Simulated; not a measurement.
# Cl8Pa2, r2SCAN with spin-orbit coupling: a self-consistent calculation at fixed positions

Program: an electronic-structure code (development build), plane waves with its own PAW datasets. The cell is strained, with displaced atoms. It was generated, and needn't be a real material.

## Input

Lengths are in Å, energies in eV and positions fractional. Keys for the starting density, mixing and convergence are left out.

```yaml
crystal:
  lattice:
    - [-4.244761, 4.154137, 3.700604]
    - [4.301438, -4.225863, 3.844385]
    - [4.213872, 4.194973, -3.780921]
  atoms:
    - { symbol: Cl, position: [0.353374, 0.795736, 0.570021] }
    - { symbol: Cl, position: [0.788264, 0.736558, 0.441926] }
    - { symbol: Cl, position: [0.72821, 0.791263, 0.944263] }
    - { symbol: Cl, position: [0.79492, 0.351265, 0.0624] }
    - { symbol: Cl, position: [0.660007, 0.205349, 0.444919] }
    - { symbol: Cl, position: [0.208961, 0.647965, 0.940921] }
    - { symbol: Cl, position: [0.253901, 0.207549, 0.056549] }
    - { symbol: Cl, position: [0.202655, 0.256663, 0.560892] }
    - { symbol: Pa, position: [0.125725, 0.88121, 0.244774] }
    - { symbol: Pa, position: [0.882445, 0.1328, 0.753338] }
kpoints:
  mp_grid: { grid: [3, 3, 3], shift: [0.5, 0.0, 0.0] }
magnetization:
  noncollinear: true
  spin_orbit: true
scf:
  occupations: { method: cold, width: 0.0307 }
hamiltonian:
  pseudopotentials: { kind: paw_fr }
  xc: r2scan
basis:
  ecutwfc: 500
```

## Result

- Free energy: -35940.9088 eV per cell, -3594.0909 eV per atom (its zero depends on the PAW datasets)
- Energy extrapolated to zero smearing: -35940.9081 eV per cell
- Valence electrons: 82
- k-points at the start of the run: 14
- Spin: spinor wavefunctions, with every site's spin moment under 0.01 μB

Electrons near each atom are the smooth valence density's integral over a sphere (radii in Å: Cl 1.28, Pa 1.40). The spheres may overlap, only waves up to 11 Å⁻¹ are summed, and the values aren't ionic charges.

| Atom | Electrons |
|---|---|
| Cl 1 | 6.23 |
| Cl 2 | 6.24 |
| Cl 3 | 6.26 |
| Cl 4 | 6.24 |
| Cl 5 | 6.28 |
| Cl 6 | 6.25 |
| Cl 7 | 6.30 |
| Cl 8 | 6.27 |
| Pa 9 | 9.52 |
| Pa 10 | 9.56 |

Long-wave Fourier components of the smooth valence density, as its integral over the cell times exp(-iG·r), in electrons:

| h k l | d, Å | Re | Im |
|---|---|---|---|
| 1 -1 0 | 5.982 | 0.34 | 1.29 |
| 0 0 1 | 5.940 | 0.63 | 0.49 |
| 0 1 0 | 5.688 | 11.5 | -0.55 |
| 0 1 -1 | 5.651 | -11.2 | 0.53 |
| 1 0 -1 | 5.605 | 10.3 | -0.43 |
| 1 0 0 | 5.545 | 11.7 | -0.01 |
| 1 -1 -1 | 4.257 | 19.4 | 0.72 |
| 1 -1 1 | 4.174 | -18.9 | -0.37 |
| 1 1 -1 | 3.772 | -0.31 | -0.04 |
| 1 -2 0 | 3.427 | 0.85 | -0.38 |
| 1 -2 1 | 3.396 | -0.05 | -0.15 |
| 0 1 1 | 3.387 | -1.10 | 0.03 |
| 1 0 -2 | 3.374 | 1.58 | 0.96 |
| 2 -1 -1 | 3.367 | 0.32 | -0.37 |

A later search on this cell and these settings reached a state 74 meV per atom lower, so the state above isn't the ground state.
